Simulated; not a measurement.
# Ga4Hf4, PBEsol: a self-consistent calculation at fixed positions

Program: an electronic-structure code (development build), plane waves with its own PAW datasets. The cell is a known structure type with other elements put in, at an estimated volume. It was generated, and needn't be a real material.

## Input

Lengths are in Å, energies in eV and positions fractional. Keys for the starting density, mixing and convergence are left out.

```yaml
crystal:
  lattice:
    - [7.073666, 0.0, 0.0]
    - [0.0, 3.873112, 0.0]
    - [0.0, 0.0, 5.363007]
  atoms:
    - { symbol: Ga, position: [0.04, 0.25, 0.63] }
    - { symbol: Ga, position: [0.46, 0.75, 0.13] }
    - { symbol: Ga, position: [0.54, 0.25, 0.87] }
    - { symbol: Ga, position: [0.96, 0.75, 0.37] }
    - { symbol: Hf, position: [0.178, 0.25, 0.124] }
    - { symbol: Hf, position: [0.322, 0.75, 0.624] }
    - { symbol: Hf, position: [0.678, 0.25, 0.376] }
    - { symbol: Hf, position: [0.822, 0.75, 0.876] }
kpoints:
  mp_grid: { grid: [3, 5, 4], shift: [0.5, 0.5, 0.5] }
magnetization:
  spin_polarized: false
scf:
  occupations: { method: fermi_dirac, width: 0.1391 }
  lower_state_search: "off"
hamiltonian:
  pseudopotentials: { kind: paw }
  xc: pbesol
basis:
  ecutwfc: 420
```

## Result

- Free energy: -77369.4313 eV per cell, -9671.1789 eV per atom (its zero depends on the PAW datasets)
- Energy extrapolated to zero smearing: -77369.2962 eV per cell
- Valence electrons: 156
- k-points at the start of the run: 12
- Spin: not polarised

Electrons near each atom are the smooth valence density's integral over a sphere (radii in Å: Ga 1.40, Hf 1.40). The spheres may overlap, only waves up to 11 Å⁻¹ are summed, and the values aren't ionic charges.

| Atom | Electrons |
|---|---|
| Ga 1 | 12.59 |
| Ga 2 | 12.59 |
| Ga 3 | 12.59 |
| Ga 4 | 12.59 |
| Hf 5 | 23.93 |
| Hf 6 | 23.93 |
| Hf 7 | 23.93 |
| Hf 8 | 23.93 |

Long-wave Fourier components of the smooth valence density, as its integral over the cell times exp(-iG·r), in electrons:

| h k l | d, Å | Re | Im |
|---|---|---|---|
| 1 0 1 | 4.274 | -2.31 | 0.00 |
| 1 0 -1 | 4.274 | -2.31 | 0.00 |
| 2 0 0 | 3.537 | -12.6 | 0.00 |
| 0 1 1 | 3.140 | -22.9 | 0.00 |
| 0 1 -1 | 3.140 | 22.9 | 0.00 |
| 2 0 1 | 2.953 | -25.2 | 0.00 |
| 2 0 -1 | 2.953 | 25.2 | 0.00 |
| 1 1 1 | 2.870 | -36.9 | 0.00 |
| 1 1 -1 | 2.870 | -36.9 | 0.00 |
| 1 -1 1 | 2.870 | 36.9 | 0.00 |
| 1 -1 -1 | 2.870 | 36.9 | 0.00 |
| 0 0 2 | 2.682 | -1.38 | 0.00 |
| 2 1 0 | 2.612 | -65.3 | 0.00 |
| 2 -1 0 | 2.612 | 65.3 | 0.00 |

This state isn't known to be the ground state.
